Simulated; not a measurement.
# Na4Pb2Hg2, HSE06: a self-consistent calculation at fixed positions

Program: an electronic-structure code (development build), plane waves with its own PAW datasets. The cell is a known structure type with other elements put in, then strained and with its atoms displaced. It was generated, and needn't be a real material.

## Input

Lengths are in Å, energies in eV and positions fractional. Keys for the starting density, mixing and convergence are left out.

```yaml
crystal:
  lattice:
    - [-6.016498, -0.003423, 0.061792]
    - [-0.05469, -4.053965, 5.102429]
    - [-0.05013, 3.93394, 5.008184]
  atoms:
    - { symbol: Na, position: [0.712223, 0.309686, 0.006061] }
    - { symbol: Na, position: [0.238568, 0.005953, 0.328615] }
    - { symbol: Na, position: [0.734252, 0.949856, 0.699509] }
    - { symbol: Na, position: [0.231827, 0.678865, 0.945103] }
    - { symbol: Pb, position: [0.745544, 0.772512, 0.240616] }
    - { symbol: Pb, position: [0.254564, 0.22428, 0.761998] }
    - { symbol: Hg, position: [0.002665, 0.505543, 0.499884] }
    - { symbol: Hg, position: [0.476956, 0.502338, 0.506733] }
kpoints:
  mp_grid: { grid: [2, 2, 2], shift: [0, 0, 0] }
magnetization:
  spin_polarized: false
scf:
  occupations: { method: fermi_dirac, width: 0.1462 }
hamiltonian:
  pseudopotentials: { kind: paw }
  xc: hse06
basis:
  ecutwfc: 420
```

## Result

The hybrid ran on the mesh above. Its free energy and density were then corrected to a 3×3×3 mesh, by adding the change that a PBE run showed between the two meshes.

- Free energy: -57400.3083 eV per cell, -7175.0385 eV per atom (its zero depends on the PAW datasets)
- Valence electrons: 104
- k-points at the start of the run: 8
- Spin: not polarised

Electrons near each atom are the smooth valence density's integral over a sphere (radii in Å: Na 1.40, Pb 1.40, Hg 1.40). The spheres may overlap, only waves up to 11 Å⁻¹ are summed, and the values aren't ionic charges.

| Atom | Electrons |
|---|---|
| Na 1 | 8.19 |
| Na 2 | 8.19 |
| Na 3 | 8.20 |
| Na 4 | 8.18 |
| Pb 5 | 12.20 |
| Pb 6 | 12.26 |
| Hg 7 | 18.74 |
| Hg 8 | 18.78 |

Long-wave Fourier components of the smooth valence density, as its integral over the cell times exp(-iG·r), in electrons:

| h k l | d, Å | Re | Im |
|---|---|---|---|
| 0 1 0 | 6.340 | -22.6 | 2.89 |
| 0 0 1 | 6.195 | -24.4 | 3.70 |
| 1 0 0 | 6.016 | -1.69 | -3.00 |
| 0 1 1 | 5.053 | 38.3 | -3.60 |
| 1 1 0 | 4.394 | -9.46 | 5.01 |
| 1 0 1 | 4.342 | 8.37 | 2.35 |
| 1 -1 0 | 4.334 | 9.06 | 0.02 |
| 1 0 -1 | 4.290 | -10.6 | 5.34 |
| 0 1 -1 | 3.993 | 4.89 | -0.85 |
| 1 1 1 | 3.909 | 0.81 | 0.75 |
| 1 -1 -1 | 3.831 | -1.00 | -2.13 |
| 1 1 -1 | 3.328 | 23.4 | 1.86 |
| 1 -1 1 | 3.326 | -21.7 | -3.32 |
| 0 2 0 | 3.170 | 14.1 | 1.23 |

This state isn't known to be the ground state.
